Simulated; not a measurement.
# OsCu5P2Se8, a composed functional: a self-consistent calculation at fixed positions

Program: an electronic-structure code (development build), plane waves with its own PAW datasets. The cell is a crystal's, with a point defect. It was generated, and needn't be a real material.

## Input

Lengths are in Å, energies in eV and positions fractional. Keys for the starting density, mixing and convergence are left out.

```yaml
crystal:
  lattice:
    - [8.205714, -0.00526, -0.26506]
    - [-0.004552, 6.617568, 0.042176]
    - [-0.219741, 0.040403, 6.506006]
  atoms:
    - { symbol: Os, position: [0.972874, 0.157473, 0.50179] }
    - { symbol: Cu, position: [0.500149, 0.815155, 0.987513] }
    - { symbol: Cu, position: [0.261841, 0.327247, 0.041124] }
    - { symbol: Cu, position: [0.275881, 0.658004, 0.521073] }
    - { symbol: Cu, position: [0.752238, 0.315825, 0.009824] }
    - { symbol: Cu, position: [0.767527, 0.658102, 0.481238] }
    - { symbol: P, position: [0.004644, 0.814132, 0.999024] }
    - { symbol: P, position: [0.505966, 0.130779, 0.494141] }
    - { symbol: Se, position: [0.00202, 0.833746, 0.361201] }
    - { symbol: Se, position: [0.515635, 0.149264, 0.871311] }
    - { symbol: Se, position: [0.007417, 0.189942, 0.885528] }
    - { symbol: Se, position: [0.483802, 0.811615, 0.381544] }
    - { symbol: Se, position: [0.272469, 0.329849, 0.377151] }
    - { symbol: Se, position: [0.271732, 0.655815, 0.901921] }
    - { symbol: Se, position: [0.743525, 0.329533, 0.367959] }
    - { symbol: Se, position: [0.737525, 0.660971, 0.854269] }
kpoints:
  mp_grid: { grid: [3, 3, 3], shift: [0.0, 0.0, 0.0] }
magnetization:
  spin_polarized: false
scf:
  occupations: { method: fermi_dirac }
  lower_state_search: "off"
hamiltonian:
  pseudopotentials: { kind: paw }
  xc: { exchange: pbe, correlation: pbe }
basis:
  ecutwfc: 420
```

## Result

- Free energy: -89772.3879 eV per cell, -5610.7742 eV per atom (its zero depends on the PAW datasets)
- Energy extrapolated to zero smearing: -89772.2429 eV per cell
- Valence electrons: 249
- k-points at the start of the run: 14
- Spin: not polarised

Electrons near each atom are the smooth valence density's integral over a sphere (radii in Å: Os 1.40, Cu 1.40, P 1.39, Se 1.40). The spheres may overlap, only waves up to 11 Å⁻¹ are summed, and the values aren't ionic charges.

| Atom | Electrons |
|---|---|
| Os 1 | 14.76 |
| Cu 2 | 18.78 |
| Cu 3 | 18.73 |
| Cu 4 | 18.65 |
| Cu 5 | 18.63 |
| Cu 6 | 18.57 |
| P 7 | 4.24 |
| P 8 | 4.49 |
| Se 9 | 15.21 |
| Se 10 | 15.07 |
| Se 11 | 15.05 |
| Se 12 | 15.25 |
| Se 13 | 15.16 |
| Se 14 | 15.18 |
| Se 15 | 15.27 |
| Se 16 | 15.04 |

Long-wave Fourier components of the smooth valence density, as its integral over the cell times exp(-iG·r), in electrons:

| h k l | d, Å | Re | Im |
|---|---|---|---|
| 1 0 0 | 8.192 | -11.6 | 2.00 |
| 0 1 0 | 6.617 | -18.9 | 2.83 |
| 0 0 1 | 6.495 | 4.91 | -5.64 |
| 1 0 -1 | 5.261 | -18.5 | 0.97 |
| 1 -1 0 | 5.149 | -2.52 | 26.0 |
| 1 1 0 | 5.146 | 5.90 | -20.9 |
| 1 0 1 | 4.934 | -24.5 | -6.27 |
| 0 1 1 | 4.665 | -2.70 | -25.3 |
| 0 1 -1 | 4.606 | 7.63 | -30.2 |
| 1 -1 -1 | 4.140 | -6.56 | 15.1 |
| 1 1 -1 | 4.097 | -15.9 | -3.42 |
| 2 0 0 | 4.096 | -30.5 | 17.7 |
| 1 1 1 | 3.973 | -5.17 | -6.27 |
| 1 -1 1 | 3.938 | -19.0 | 2.01 |

This state isn't known to be the ground state.
